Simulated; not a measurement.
# Ru3B2Th, a composed functional: a self-consistent calculation at fixed positions

Program: an electronic-structure code (development build), plane waves with its own PAW datasets. The cell is disordered. It was generated, and needn't be a real material.

## Input

Lengths are in Å, energies in eV and positions fractional. Keys for the starting density, mixing and convergence are left out.

```yaml
crystal:
  lattice:
    - [4.319924, -0.52607, -0.029986]
    - [0.00663, 4.107714, 0.942717]
    - [-0.263856, -0.241262, 5.090399]
  atoms:
    - { symbol: Ru, position: [0.649319, 0.88587, 0.459018] }
    - { symbol: Ru, position: [0.730852, 0.369861, 0.031529] }
    - { symbol: Ru, position: [0.229569, 0.240618, 0.276058] }
    - { symbol: B, position: [0.813127, 0.417233, 0.610671] }
    - { symbol: B, position: [0.680616, 0.858257, 0.04997] }
    - { symbol: Th, position: [0.173278, 0.910632, 0.818451] }
kpoints:
  mp_grid: { grid: [4, 5, 4], shift: [0.0, 0.5, 0.0] }
magnetization:
  spin_polarized: false
scf:
  occupations: { method: methfessel_paxton, width: 0.0409 }
  lower_state_search: "off"
hamiltonian:
  pseudopotentials: { kind: paw }
  xc: { exchange: { rpbe: 0.11, slater: 0.89 }, correlation: lyp }
basis:
  ecutwfc: 420
```

## Result

- Free energy: -30269.8018 eV per cell, -5044.9670 eV per atom (its zero depends on the PAW datasets)
- Energy extrapolated to zero smearing: -30269.8017 eV per cell
- Valence electrons: 66
- k-points at the start of the run: 42
- Spin: not polarised

Electrons near each atom are the smooth valence density's integral over a sphere (radii in Å: Ru 1.40, B 1.15, Th 1.40). The spheres may overlap, only waves up to 11 Å⁻¹ are summed, and the values aren't ionic charges.

| Atom | Electrons |
|---|---|
| Ru 1 | 15.40 |
| Ru 2 | 15.60 |
| Ru 3 | 15.23 |
| B 4 | 2.64 |
| B 5 | 3.09 |
| Th 6 | 8.85 |

Long-wave Fourier components of the smooth valence density, as its integral over the cell times exp(-iG·r), in electrons:

| h k l | d, Å | Re | Im |
|---|---|---|---|
| 0 0 1 | 5.020 | 1.70 | -11.1 |
| 1 0 0 | 4.319 | -4.11 | 7.76 |
| 0 1 0 | 4.123 | 6.57 | -8.92 |
| 0 1 1 | 3.495 | -23.4 | -8.59 |
| 1 0 -1 | 3.328 | 7.19 | -0.78 |
| 1 0 1 | 3.223 | 1.33 | 5.23 |
| 1 -1 0 | 3.162 | 3.66 | -0.83 |
| 0 1 -1 | 2.947 | -0.32 | -9.76 |
| 1 -1 -1 | 2.886 | -12.6 | -6.54 |
| 1 1 0 | 2.830 | -8.71 | -7.66 |
| 1 1 1 | 2.575 | 15.3 | 5.37 |
| 0 0 2 | 2.510 | 6.16 | 3.81 |
| 1 -1 1 | 2.505 | -1.84 | -21.3 |
| 1 1 -1 | 2.369 | 14.1 | -15.1 |

This state isn't known to be the ground state.
